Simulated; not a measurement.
# Sb4Nd3Pt7, r2SCAN: a self-consistent calculation at fixed positions

Program: an electronic-structure code (development build), plane waves with its own PAW datasets. The cell matches entry 1532202 of the Crystallography Open Database, at 0.980 times its volume per atom.

## Input

Lengths are in Å, energies in eV and positions fractional. Keys for the starting density, mixing and convergence are left out.

```yaml
crystal:
  lattice:
    - [0.0, 4.264744, 0.0]
    - [8.165897, -2.132372, 0.0]
    - [-1.781308, 2.132372, -8.003563]
  atoms:
    - { symbol: Sb, position: [0.3629, 0.1342, 0.4084] }
    - { symbol: Sb, position: [0.6371, 0.8658, 0.5916] }
    - { symbol: Nd, position: [0.174, 0.6627, 0.3147] }
    - { symbol: Nd, position: [0.826, 0.3373, 0.6853] }
    - { symbol: Nd, position: [0.5, 0.0, 0.0] }
    - { symbol: Pt, position: [0.1703, 0.0656, 0.725] }
    - { symbol: Pt, position: [0.8297, 0.9344, 0.275] }
    - { symbol: Pt, position: [0.37658, 0.60016, 0.847] }
    - { symbol: Pt, position: [0.62342, 0.39984, 0.153] }
    - { symbol: Pt, position: [0.01363, 0.70966, 0.6824] }
    - { symbol: Pt, position: [0.98637, 0.29034, 0.3176] }
    - { symbol: Pt, position: [0.5, 0.5, 0.5] }
    - { symbol: Sb, position: [0.1714, 0.3171, 0.9743] }
    - { symbol: Sb, position: [0.8286, 0.6829, 0.0257] }
kpoints:
  mp_grid: { grid: [5, 3, 3], shift: [0.5, 0.5, 0.5] }
magnetization:
  spin_polarized: false
scf:
  occupations: { method: fermi_dirac }
  lower_state_search: standard
hamiltonian:
  pseudopotentials: { kind: paw }
  xc: r2scan
basis:
  ecutwfc: 500
```

## Result

- Free energy: -135794.5184 eV per cell, -9699.6085 eV per atom (its zero depends on the PAW datasets)
- Energy extrapolated to zero smearing: -135793.9391 eV per cell
- Valence electrons: 228
- k-points at the start of the run: 23
- Spin: not polarised

Electrons near each atom are the smooth valence density's integral over a sphere (radii in Å: Sb 1.40, Nd 1.40, Pt 1.40). The spheres may overlap, only waves up to 11 Å⁻¹ are summed, and the values aren't ionic charges.

| Atom | Electrons |
|---|---|
| Sb 1 | 13.30 |
| Sb 2 | 13.30 |
| Nd 3 | 11.59 |
| Nd 4 | 11.59 |
| Nd 5 | 11.49 |
| Pt 6 | 17.18 |
| Pt 7 | 17.18 |
| Pt 8 | 17.24 |
| Pt 9 | 17.24 |
| Pt 10 | 17.16 |
| Pt 11 | 17.16 |
| Pt 12 | 17.03 |
| Sb 13 | 13.42 |
| Sb 14 | 13.42 |

Long-wave Fourier components of the smooth valence density, as its integral over the cell times exp(-iG·r), in electrons:

| h k l | d, Å | Re | Im |
|---|---|---|---|
| 0 0 1 | 8.004 | -9.96 | 0.00 |
| 0 1 0 | 7.971 | -15.0 | 0.00 |
| 0 1 -1 | 6.384 | 10.8 | 0.00 |
| 0 1 1 | 5.119 | -27.8 | 0.00 |
| 1 0 0 | 4.045 | 2.60 | 0.00 |
| 1 -1 1 | 4.045 | 2.61 | 0.00 |
| 0 0 2 | 4.002 | -13.2 | 0.00 |
| 0 2 0 | 3.985 | 0.42 | 0.00 |
| 1 0 1 | 3.937 | 20.0 | 0.00 |
| 1 -1 0 | 3.937 | 20.0 | 0.00 |
| 0 1 -2 | 3.936 | -23.9 | 0.00 |
| 0 2 -1 | 3.924 | -25.7 | 0.00 |
| 1 0 -1 | 3.353 | -19.2 | 0.00 |
| 1 -1 2 | 3.353 | -19.2 | 0.00 |

This state isn't known to be the ground state.
